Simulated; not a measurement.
# Mn2O4, a composed functional: a self-consistent calculation at fixed positions

Program: an electronic-structure code (development build), plane waves with its own PAW datasets. The cell matches entry 1514232 of the Crystallography Open Database, at 0.984 times its volume per atom.

## Input

Lengths are in Å, energies in eV and positions fractional. Keys for the starting density, mixing and convergence are left out.

```yaml
crystal:
  lattice:
    - [4.370685, 0.0, 0.0]
    - [0.0, 4.370685, 0.0]
    - [0.0, 0.0, 2.844177]
  atoms:
    - { symbol: Mn, position: [0.0, 0.0, 0.0], spin: 4.5 }
    - { symbol: Mn, position: [0.5, 0.5, 0.5], spin: 4.5 }
    - { symbol: O, position: [0.303, 0.303, 0.0], spin: 0.0 }
    - { symbol: O, position: [0.197, 0.803, 0.5], spin: 0.0 }
    - { symbol: O, position: [0.697, 0.697, 0.0], spin: 0.0 }
    - { symbol: O, position: [0.803, 0.197, 0.5], spin: 0.0 }
kpoints:
  mp_grid: { grid: [4, 4, 6], shift: [0.0, 0.0, 0.0] }
magnetization:
  spin_polarized: true
scf:
  occupations: { method: fermi_dirac }
hamiltonian:
  pseudopotentials: { kind: paw }
  xc: { exchange: { slater: 0.12, pbe: 0.88 }, correlation: lda }
basis:
  ecutwfc: 420
```

## Result

- Free energy: -10122.1541 eV per cell, -1687.0257 eV per atom (its zero depends on the PAW datasets)
- Energy extrapolated to zero smearing: -10122.1319 eV per cell
- Valence electrons: 54
- k-points at the start of the run: 52 (the crystal's symmetry wasn't imposed)
- Spin: collinear
- Total spin moment of the cell: about 0.0 μB

Electrons near each atom are the smooth valence density's integral over a sphere (radii in Å: Mn 1.40, O 0.95). The spheres may overlap, only waves up to 11 Å⁻¹ are summed, and the values aren't ionic charges. The spin moments are the program's own, from other spheres that don't overlap.

| Atom | Electrons | Spin moment, μB |
|---|---|---|
| Mn 1 | 16.10 | -2.15 |
| Mn 2 | 16.10 | 2.15 |
| O 3 | 5.78 | 0.05 |
| O 4 | 5.78 | -0.05 |
| O 5 | 5.78 | 0.05 |
| O 6 | 5.78 | -0.05 |

Long-wave Fourier components of the smooth valence density, as its integral over the cell times exp(-iG·r), in electrons:

| h k l | d, Å | Re | Im |
|---|---|---|---|
| 1 1 0 | 3.091 | 22.6 | 0.00 |
| 1 -1 0 | 3.091 | 22.6 | 0.00 |
| 0 1 1 | 2.384 | 12.6 | 0.00 |
| 0 1 -1 | 2.384 | 12.6 | 0.00 |
| 1 0 1 | 2.384 | 12.6 | 0.00 |
| 1 0 -1 | 2.384 | 12.6 | 0.00 |
| 0 2 0 | 2.185 | 5.62 | 0.00 |
| 2 0 0 | 2.185 | 5.62 | 0.00 |
| 1 1 1 | 2.093 | -11.6 | 0.00 |
| 1 1 -1 | 2.093 | -11.6 | 0.00 |
| 1 -1 1 | 2.093 | 11.6 | 0.00 |
| 1 -1 -1 | 2.093 | 11.6 | 0.00 |
| 1 2 0 | 1.955 | 6.93 | 0.00 |
| 1 -2 0 | 1.955 | -6.93 | 0.00 |

This state isn't known to be the ground state.
